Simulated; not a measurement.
# LaAl2Ru2, PBE: a self-consistent calculation at fixed positions

Program: an electronic-structure code (development build), plane waves with its own PAW datasets. The cell is a crystal's, with a point defect. It was generated, and needn't be a real material.

## Input

Lengths are in Å, energies in eV and positions fractional. Keys for the starting density, mixing and convergence are left out.

```yaml
crystal:
  lattice:
    - [4.312512, 0.220888, 0.044649]
    - [0.220888, 4.217409, -0.007497]
    - [0.060034, -0.01008, 5.734549]
  atoms:
    - { symbol: La, position: [0.974802, 0.963102, 0.525983] }
    - { symbol: Al, position: [0.540547, 0.462868, 0.262515] }
    - { symbol: Al, position: [0.473195, 0.553743, 0.758195] }
    - { symbol: Ru, position: [0.063126, 0.492552, 0.043742] }
    - { symbol: Ru, position: [0.483748, 0.00496, 0.001374] }
kpoints:
  mp_grid: { grid: [4, 4, 3], shift: [0.5, 0.0, 0.5] }
magnetization:
  spin_polarized: false
scf:
  occupations: { method: fermi_dirac }
  lower_state_search: "off"
hamiltonian:
  pseudopotentials: { kind: paw }
  xc: pbe
basis:
  ecutwfc: 420
```

## Result

- Free energy: -19082.9352 eV per cell, -3816.5870 eV per atom (its zero depends on the PAW datasets)
- Energy extrapolated to zero smearing: -19082.8467 eV per cell
- Valence electrons: 49
- k-points at the start of the run: 24
- Spin: not polarised

Electrons near each atom are the smooth valence density's integral over a sphere (radii in Å: La 1.40, Al 1.40, Ru 1.40). The spheres may overlap, only waves up to 11 Å⁻¹ are summed, and the values aren't ionic charges.

| Atom | Electrons |
|---|---|
| La 1 | 8.19 |
| Al 2 | 2.41 |
| Al 3 | 2.45 |
| Ru 4 | 15.11 |
| Ru 5 | 15.12 |

Long-wave Fourier components of the smooth valence density, as its integral over the cell times exp(-iG·r), in electrons:

| h k l | d, Å | Re | Im |
|---|---|---|---|
| 0 0 1 | 5.734 | 19.2 | -2.57 |
| 1 0 0 | 4.294 | 2.75 | -4.93 |
| 0 1 0 | 4.200 | 3.58 | 0.66 |
| 1 0 1 | 3.473 | -6.91 | -7.88 |
| 1 0 -1 | 3.403 | -4.93 | -4.05 |
| 0 1 -1 | 3.397 | -3.38 | -5.52 |
| 0 1 1 | 3.380 | -4.97 | 1.75 |
| 1 1 0 | 3.171 | -14.3 | 4.34 |
| 0 0 2 | 2.867 | 19.6 | -6.00 |
| 1 -1 0 | 2.859 | -13.1 | 2.56 |
| 1 1 1 | 2.789 | -19.5 | 3.91 |
| 1 1 -1 | 2.761 | -20.7 | -1.77 |
| 1 -1 1 | 2.576 | -17.4 | 5.11 |
| 1 -1 -1 | 2.541 | -18.6 | 0.04 |

This state isn't known to be the ground state.
